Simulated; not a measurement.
# Ba2Ge2Hf2, a composed functional: a self-consistent calculation at fixed positions

Program: an electronic-structure code (development build), plane waves with its own PAW datasets. The cell is a known structure type with other elements put in, at an estimated volume, with no exact symmetry. It was generated, and needn't be a real material.

## Input

Lengths are in Å, energies in eV and positions fractional. Keys for the starting density, mixing and convergence are left out.

```yaml
crystal:
  lattice:
    - [4.90322089, 0.05838765, 0.02021958]
    - [-2.40104475, 3.98583147, -0.14792613]
    - [0.04043916, -0.31827291, 8.80370189]
  atoms:
    - { symbol: Ba, position: [0.986046, 0.998734, 0.998894] }
    - { symbol: Ba, position: [0.998372, 0.998, 0.494408] }
    - { symbol: Ge, position: [0.358598, 0.678669, 0.757558] }
    - { symbol: Ge, position: [0.64057, 0.320983, 0.249391] }
    - { symbol: Hf, position: [0.336881, 0.655836, 0.255597] }
    - { symbol: Hf, position: [0.644391, 0.327158, 0.752201] }
kpoints:
  mp_grid: { grid: [4, 5, 2], shift: [0.5, 0.5, 0.5] }
magnetization:
  spin_polarized: false
scf:
  occupations: { method: fermi_dirac, width: 0.0244 }
  lower_state_search: "off"
hamiltonian:
  pseudopotentials: { kind: paw }
  xc: { exchange: { rpw86: 0.76, slater: 0.24 }, correlation: pbe }
basis:
  ecutwfc: 420
```

## Result

- Free energy: -51846.8646 eV per cell, -8641.1441 eV per atom (its zero depends on the PAW datasets)
- Energy extrapolated to zero smearing: -51846.8586 eV per cell
- Valence electrons: 100
- k-points at the start of the run: 20
- Spin: not polarised

Electrons near each atom are the smooth valence density's integral over a sphere (radii in Å: Ba 1.40, Ge 1.40, Hf 1.40). The spheres may overlap, only waves up to 11 Å⁻¹ are summed, and the values aren't ionic charges.

| Atom | Electrons |
|---|---|
| Ba 1 | 7.43 |
| Ba 2 | 7.44 |
| Ge 3 | 13.10 |
| Ge 4 | 13.08 |
| Hf 5 | 23.94 |
| Hf 6 | 23.96 |

Long-wave Fourier components of the smooth valence density, as its integral over the cell times exp(-iG·r), in electrons:

| h k l | d, Å | Re | Im |
|---|---|---|---|
| 0 0 1 | 8.787 | 0.17 | -0.25 |
| 0 0 2 | 4.394 | -53.7 | 3.56 |
| 1 0 0 | 4.229 | -27.0 | -0.89 |
| 1 -1 0 | 4.136 | -15.8 | 0.32 |
| 0 1 0 | 4.006 | -19.9 | -1.01 |
| 1 0 -1 | 3.854 | 15.4 | 2.86 |
| 1 -1 1 | 3.808 | 16.0 | -0.02 |
| 1 0 1 | 3.769 | -15.5 | -1.19 |
| 0 1 -1 | 3.747 | -14.0 | -2.07 |
| 1 -1 -1 | 3.679 | -15.9 | -0.08 |
| 0 1 1 | 3.552 | 13.6 | 1.22 |
| 1 0 -2 | 3.091 | 38.3 | 2.70 |
| 1 -1 2 | 3.081 | 28.4 | -0.36 |
| 0 1 -2 | 3.070 | 35.0 | 2.11 |

This state isn't known to be the ground state.
